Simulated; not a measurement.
# Pb2Tl4ZrS8, a composed functional: a self-consistent calculation at fixed positions

Program: an electronic-structure code (development build), plane waves with its own PAW datasets. The cell is a crystal's, with a point defect. It was generated, and needn't be a real material.

## Input

Lengths are in Å, energies in eV and positions fractional. Keys for the starting density, mixing and convergence are left out.

```yaml
crystal:
  lattice:
    - [0.020355, 8.221088, -0.041639]
    - [7.6914, -4.091394, -0.022635]
    - [2.236838, 0.037814, -6.400005]
  atoms:
    - { symbol: Pb, position: [0.645621, 0.023488, 0.763875] }
    - { symbol: Pb, position: [0.37291, 0.002237, 0.241258] }
    - { symbol: Tl, position: [0.656586, 0.514945, 0.80058] }
    - { symbol: Tl, position: [0.128193, 0.519293, 0.734862] }
    - { symbol: Tl, position: [0.378453, 0.472803, 0.259109] }
    - { symbol: Tl, position: [0.854816, 0.520784, 0.245414] }
    - { symbol: Zr, position: [0.099628, 0.956421, 0.779914] }
    - { symbol: S, position: [0.208938, 0.199, 0.001373] }
    - { symbol: S, position: [0.017755, 0.824636, 0.495232] }
    - { symbol: S, position: [0.775126, 0.803469, 0.014396] }
    - { symbol: S, position: [0.986757, 0.18398, 0.450462] }
    - { symbol: S, position: [0.419923, 0.187045, 0.542193] }
    - { symbol: S, position: [0.205514, 0.758228, 0.970431] }
    - { symbol: S, position: [0.556613, 0.795476, 0.460269] }
    - { symbol: S, position: [0.749981, 0.195386, 0.062894] }
kpoints:
  mp_grid: { grid: [3, 3, 3], shift: [0.5, 0.0, 0.0] }
magnetization:
  spin_polarized: false
scf:
  occupations: { method: fermi_dirac, width: 0.0191 }
  lower_state_search: "off"
hamiltonian:
  pseudopotentials: { kind: paw }
  xc: { exchange: { rpbe: 0.41, slater: 0.59 }, correlation: pbe }
total_charge: -2
basis:
  ecutwfc: 420
```

## Result

- Free energy: -79308.1803 eV per cell, -5287.2120 eV per atom (its zero depends on the PAW datasets)
- Energy extrapolated to zero smearing: -79308.1759 eV per cell
- Valence electrons: 142
- k-points at the start of the run: 14
- Spin: not polarised

Electrons near each atom are the smooth valence density's integral over a sphere (radii in Å: Pb 1.40, Tl 1.40, Zr 1.40, S 1.32). The spheres may overlap, only waves up to 11 Å⁻¹ are summed, and the values aren't ionic charges.

| Atom | Electrons |
|---|---|
| Pb 1 | 11.91 |
| Pb 2 | 11.95 |
| Tl 3 | 11.19 |
| Tl 4 | 11.18 |
| Tl 5 | 11.21 |
| Tl 6 | 11.22 |
| Zr 7 | 10.12 |
| S 8 | 5.16 |
| S 9 | 5.26 |
| S 10 | 5.25 |
| S 11 | 5.07 |
| S 12 | 5.28 |
| S 13 | 5.39 |
| S 14 | 5.04 |
| S 15 | 5.12 |

Long-wave Fourier components of the smooth valence density, as its integral over the cell times exp(-iG·r), in electrons:

| h k l | d, Å | Re | Im |
|---|---|---|---|
| 0 1 0 | 7.256 | 2.57 | 3.09 |
| 1 0 0 | 7.157 | -2.76 | -3.21 |
| 1 -1 0 | 7.149 | -3.67 | -12.7 |
| 0 0 1 | 6.387 | 5.58 | 5.96 |
| 0 1 1 | 5.868 | -5.91 | 8.81 |
| 1 0 1 | 5.240 | -6.03 | 13.7 |
| 1 -1 -1 | 5.183 | 5.07 | -4.27 |
| 1 -1 1 | 4.431 | -6.35 | -3.92 |
| 1 0 -1 | 4.400 | 7.11 | -4.98 |
| 1 1 0 | 4.171 | -6.99 | 0.07 |
| 1 -2 0 | 4.167 | -13.3 | -2.23 |
| 0 1 -1 | 4.153 | 3.22 | -6.00 |
| 2 -1 0 | 4.110 | -2.54 | -8.13 |
| 1 1 1 | 4.086 | -9.42 | 6.37 |

This state isn't known to be the ground state.
